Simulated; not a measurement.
# SnAsLi, a composed functional: a self-consistent calculation at fixed positions

Program: an electronic-structure code (development build), plane waves with its own PAW datasets. The cell is a known structure type with other elements put in, at an estimated volume, with no exact symmetry. It was generated, and needn't be a real material.

## Input

Lengths are in Å, energies in eV and positions fractional. Keys for the starting density, mixing and convergence are left out.

```yaml
crystal:
  lattice:
    - [0.00667809, 3.14879151, 3.20172582]
    - [3.17712907, 0.01231197, 3.19609194]
    - [3.17739692, 3.14342648, 0.01204412]
  atoms:
    - { symbol: Sn, position: [0.935418, 0.957896, 0.078744] }
    - { symbol: As, position: [0.784383, 0.764271, 0.736706] }
    - { symbol: Li, position: [0.423871, 0.432699, 0.619242] }
kpoints:
  mp_grid: { grid: [3, 3, 3], shift: [0, 0, 0] }
magnetization:
  spin_polarized: false
scf:
  occupations: { method: fermi_dirac }
hamiltonian:
  pseudopotentials: { kind: paw }
  xc:
    exchange: pbe
    correlation: pbe
    exx: { coeff: 0.489, omega: 0.16 }
basis:
  ecutwfc: 420
```

## Result

The hybrid ran on the mesh above. Its free energy and density were then corrected to a 5×5×5 mesh, by adding the change that a PBE run showed between the two meshes.

- Free energy: -11095.2696 eV per cell, -3698.4232 eV per atom (its zero depends on the PAW datasets)
- Valence electrons: 32
- k-points at the start of the run: 14
- Spin: not polarised

Electrons near each atom are the smooth valence density's integral over a sphere (radii in Å: Sn 1.40, As 1.40, Li 1.40). The spheres may overlap, only waves up to 11 Å⁻¹ are summed, and the values aren't ionic charges.

| Atom | Electrons |
|---|---|
| Sn 1 | 12.31 |
| As 2 | 14.27 |
| Li 3 | 2.85 |

Long-wave Fourier components of the smooth valence density, as its integral over the cell times exp(-iG·r), in electrons:

| h k l | d, Å | Re | Im |
|---|---|---|---|
| 1 1 1 | 3.671 | 4.76 | -9.72 |
| 1 0 0 | 3.661 | 9.33 | 13.8 |
| 0 0 1 | 3.652 | 5.82 | 8.23 |
| 0 1 0 | 3.652 | 8.27 | 12.8 |
| 1 1 0 | 3.193 | -2.11 | 9.96 |
| 0 1 1 | 3.174 | -0.38 | -2.48 |
| 1 0 1 | 3.140 | -0.10 | 0.14 |
| 1 2 1 | 2.253 | 14.5 | 0.99 |
| 1 0 -1 | 2.249 | 11.9 | 3.89 |
| 2 1 1 | 2.245 | 13.5 | 0.88 |
| 1 1 2 | 2.235 | 14.9 | -3.87 |
| 0 1 -1 | 2.232 | 12.8 | 4.22 |
| 1 -1 0 | 2.230 | 15.3 | -0.05 |
| 2 2 1 | 1.926 | 6.12 | 8.35 |

This state isn't known to be the ground state.
